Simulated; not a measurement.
# AgCrGe2, a composed functional: a self-consistent calculation at fixed positions

Program: an electronic-structure code (development build), plane waves with its own PAW datasets. The cell is a known structure type with other elements put in, then strained and with its atoms displaced. It was generated, and needn't be a real material.

## Input

Lengths are in Å, energies in eV and positions fractional. Keys for the starting density, mixing and convergence are left out.

```yaml
crystal:
  lattice:
    - [1.673726, 2.893692, -0.000502]
    - [-1.664061, 2.888113, 0.004614]
    - [-1.676999, 0.965351, 6.338828]
  atoms:
    - { symbol: Ag, position: [0.158907, 0.707356, 0.449402] }
    - { symbol: Cr, position: [0.967198, 0.991262, 0.00074] }
    - { symbol: Ge, position: [0.291466, 0.476076, 0.807297] }
    - { symbol: Ge, position: [0.705009, 0.560462, 0.201281] }
kpoints:
  mp_grid: { grid: [4, 4, 2], shift: [0, 0, 0] }
magnetization:
  spin_polarized: false
scf:
  occupations: { method: fermi_dirac, width: 0.1468 }
hamiltonian:
  pseudopotentials: { kind: paw }
  xc: { preset: r2scan0, exx: 0.058 }
basis:
  ecutwfc: 500
```

## Result

The hybrid ran on the mesh above. Its free energy and density were then corrected to a 6×6×3 mesh, by adding the change that an r2SCAN run showed between the two meshes.

- Free energy: -19587.4526 eV per cell, -4896.8631 eV per atom (its zero depends on the PAW datasets)
- Valence electrons: 61
- k-points at the start of the run: 20
- Spin: not polarised

Electrons near each atom are the smooth valence density's integral over a sphere (radii in Å: Ag 1.40, Cr 1.40, Ge 1.40). The spheres may overlap, only waves up to 11 Å⁻¹ are summed, and the values aren't ionic charges.

| Atom | Electrons |
|---|---|
| Ag 1 | 18.41 |
| Cr 2 | 14.26 |
| Ge 3 | 13.62 |
| Ge 4 | 13.63 |

Long-wave Fourier components of the smooth valence density, as its integral over the cell times exp(-iG·r), in electrons:

| h k l | d, Å | Re | Im |
|---|---|---|---|
| 0 0 1 | 6.336 | 4.66 | -5.61 |
| 0 0 2 | 3.168 | 4.63 | 8.49 |
| 1 0 0 | 2.861 | 10.5 | -8.37 |
| 1 1 0 | 2.857 | 17.1 | 11.5 |
| 0 1 1 | 2.855 | 14.6 | -9.46 |
| 1 0 -1 | 2.771 | -12.6 | 12.7 |
| 1 1 1 | 2.767 | -13.4 | -6.25 |
| 0 1 0 | 2.759 | -11.9 | 13.9 |
| 0 1 2 | 2.471 | 15.2 | 4.32 |
| 1 0 1 | 2.470 | 13.7 | 8.12 |
| 1 1 -1 | 2.468 | 14.7 | -4.42 |
| 1 0 -2 | 2.305 | 0.54 | -8.65 |
| 1 1 2 | 2.303 | -1.73 | 13.4 |
| 0 1 -1 | 2.295 | -2.06 | -8.59 |

This state isn't known to be the ground state.
